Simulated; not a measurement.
# Ni2Si2Tm, PBE: a self-consistent calculation at fixed positions

Program: an electronic-structure code (development build), plane waves with its own PAW datasets. The cell is a slab in vacuum. It was generated, and needn't be a real material.

## Input

Lengths are in Å, energies in eV and positions fractional. Keys for the starting density, mixing and convergence are left out.

```yaml
crystal:
  lattice:
    - [3.770902, 0.0, 0.0]
    - [2.127239, 4.877117, 0.0]
    - [0.0, 0.0, 15.085862]
  atoms:
    - { symbol: Ni, position: [0.243224, 0.527064, 0.014809] }
    - { symbol: Ni, position: [0.64029, 0.687245, 0.139441] }
    - { symbol: Si, position: [0.240793, 0.485225, 0.176474] }
    - { symbol: Si, position: [0.411408, 0.09054, 0.226152] }
    - { symbol: Tm, position: [0.987191, 0.113261, 0.078817] }
kpoints:
  mp_grid: { grid: [5, 4, 1], shift: [0.5, 0.0, 0.0] }
magnetization:
  spin_polarized: false
scf:
  occupations: { method: fermi_dirac }
  lower_state_search: "off"
hamiltonian:
  pseudopotentials: { kind: paw }
  xc: pbe
basis:
  ecutwfc: 420
```

## Result

- Free energy: -25859.8577 eV per cell, -5171.9715 eV per atom (its zero depends on the PAW datasets)
- Energy extrapolated to zero smearing: -25859.6265 eV per cell
- Valence electrons: 67
- k-points at the start of the run: 11
- Spin: not polarised

Electrons near each atom are the smooth valence density's integral over a sphere (radii in Å: Ni 1.38, Si 1.40, Tm 1.40). The spheres may overlap, only waves up to 11 Å⁻¹ are summed, and the values aren't ionic charges.

| Atom | Electrons |
|---|---|
| Ni 1 | 17.27 |
| Ni 2 | 17.92 |
| Si 3 | 3.82 |
| Si 4 | 3.40 |
| Tm 5 | 20.94 |

Long-wave Fourier components of the smooth valence density, as the integral over the cell of the density times exp(-iG·r), in electrons:

| h k l | d, Å | Re | Im |
|---|---|---|---|
| 0 0 1 | 15.086 | 51.1 | -33.2 |
| 0 0 2 | 7.543 | 20.2 | -41.5 |
| 0 0 3 | 5.029 | -0.62 | -29.3 |
| 0 1 0 | 4.877 | -7.75 | 3.29 |
| 0 1 1 | 4.641 | -3.50 | 0.25 |
| 0 1 -1 | 4.641 | -11.6 | 1.37 |
| 0 1 2 | 4.096 | -2.79 | -7.17 |
| 0 1 -2 | 4.096 | -10.6 | -3.49 |
| 0 0 4 | 3.772 | -6.34 | -13.8 |
| 1 1 0 | 3.573 | 6.96 | -7.08 |
| 0 1 3 | 3.501 | -10.1 | -14.9 |
| 0 1 -3 | 3.501 | -3.87 | -4.42 |
| 1 1 1 | 3.477 | -2.80 | -1.84 |
| 1 1 -1 | 3.477 | 21.1 | -2.34 |

This state isn't known to be the ground state. Spin polarisation was switched off, and a magnetic state may lie much lower.
